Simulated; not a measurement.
# O8Au3K, PBE: a self-consistent calculation at fixed positions

Program: an electronic-structure code (development build), plane waves with its own PAW datasets. The cell is a known structure type with other elements put in, then strained and with its atoms displaced. It was generated, and needn't be a real material.

## Input

Lengths are in Å, energies in eV and positions fractional. Keys for the starting density, mixing and convergence are left out.

```yaml
crystal:
  lattice:
    - [4.585206, 2.95223, 0.015467]
    - [4.54064, -2.882168, -8.9e-05]
    - [0.926148, -0.014385, -7.966325]
  atoms:
    - { symbol: O, position: [0.218889, 0.220477, 0.449348] }
    - { symbol: O, position: [0.775885, 0.775765, 0.547874] }
    - { symbol: O, position: [0.268609, 0.774956, 0.685931] }
    - { symbol: O, position: [0.229879, 0.721911, 0.313493] }
    - { symbol: O, position: [0.73162, 0.226904, 0.311999] }
    - { symbol: O, position: [0.774198, 0.270391, 0.683745] }
    - { symbol: Au, position: [0.005132, 0.001486, 0.49931] }
    - { symbol: Au, position: [0.631937, 0.632407, 0.709551] }
    - { symbol: Au, position: [0.358277, 0.389226, 0.291542] }
    - { symbol: K, position: [0.002034, 0.995085, 0.993125] }
    - { symbol: O, position: [0.683677, 0.680113, 0.893127] }
    - { symbol: O, position: [0.326706, 0.317482, 0.10673] }
kpoints:
  mp_grid: { grid: [4, 4, 3], shift: [0.0, 0.5, 0.0] }
magnetization:
  spin_polarized: false
scf:
  occupations: { method: cold, width: 0.1117 }
  lower_state_search: "off"
hamiltonian:
  pseudopotentials: { kind: paw }
  xc: pbe
basis:
  ecutwfc: 420
```

## Result

- Free energy: -45494.1454 eV per cell, -3791.1788 eV per atom (its zero depends on the PAW datasets)
- Energy extrapolated to zero smearing: -45494.1533 eV per cell
- Valence electrons: 114
- k-points at the start of the run: 24
- Spin: not polarised

Electrons near each atom are the smooth valence density's integral over a sphere (radii in Å: O 0.95, Au 1.40, K 1.40). The spheres may overlap, only waves up to 11 Å⁻¹ are summed, and the values aren't ionic charges.

| Atom | Electrons |
|---|---|
| O 1 | 5.76 |
| O 2 | 5.77 |
| O 3 | 5.68 |
| O 4 | 5.92 |
| O 5 | 5.63 |
| O 6 | 5.70 |
| Au 7 | 18.11 |
| Au 8 | 20.02 |
| Au 9 | 20.18 |
| K 10 | 7.80 |
| O 11 | 5.96 |
| O 12 | 5.92 |

Long-wave Fourier components of the smooth valence density, as its integral over the cell times exp(-iG·r), in electrons:

| h k l | d, Å | Re | Im |
|---|---|---|---|
| 0 0 1 | 7.968 | -29.3 | 0.14 |
| 1 0 0 | 4.942 | -0.08 | -0.98 |
| 0 1 0 | 4.871 | -2.27 | 1.38 |
| 1 1 0 | 4.533 | 23.6 | -0.50 |
| 1 0 1 | 4.312 | -38.6 | 0.43 |
| 0 1 1 | 4.283 | -36.2 | 1.70 |
| 1 1 1 | 4.148 | 25.0 | 0.11 |
| 1 0 -1 | 4.095 | 20.5 | 0.84 |
| 0 1 -1 | 4.040 | 19.7 | -1.64 |
| 0 0 2 | 3.984 | -7.41 | 0.71 |
| 1 1 -1 | 3.760 | -45.1 | 1.82 |
| 1 0 2 | 3.193 | 37.4 | 1.11 |
| 0 1 2 | 3.188 | 37.7 | -1.19 |
| 1 1 2 | 3.177 | -8.85 | 0.01 |

This state isn't known to be the ground state.
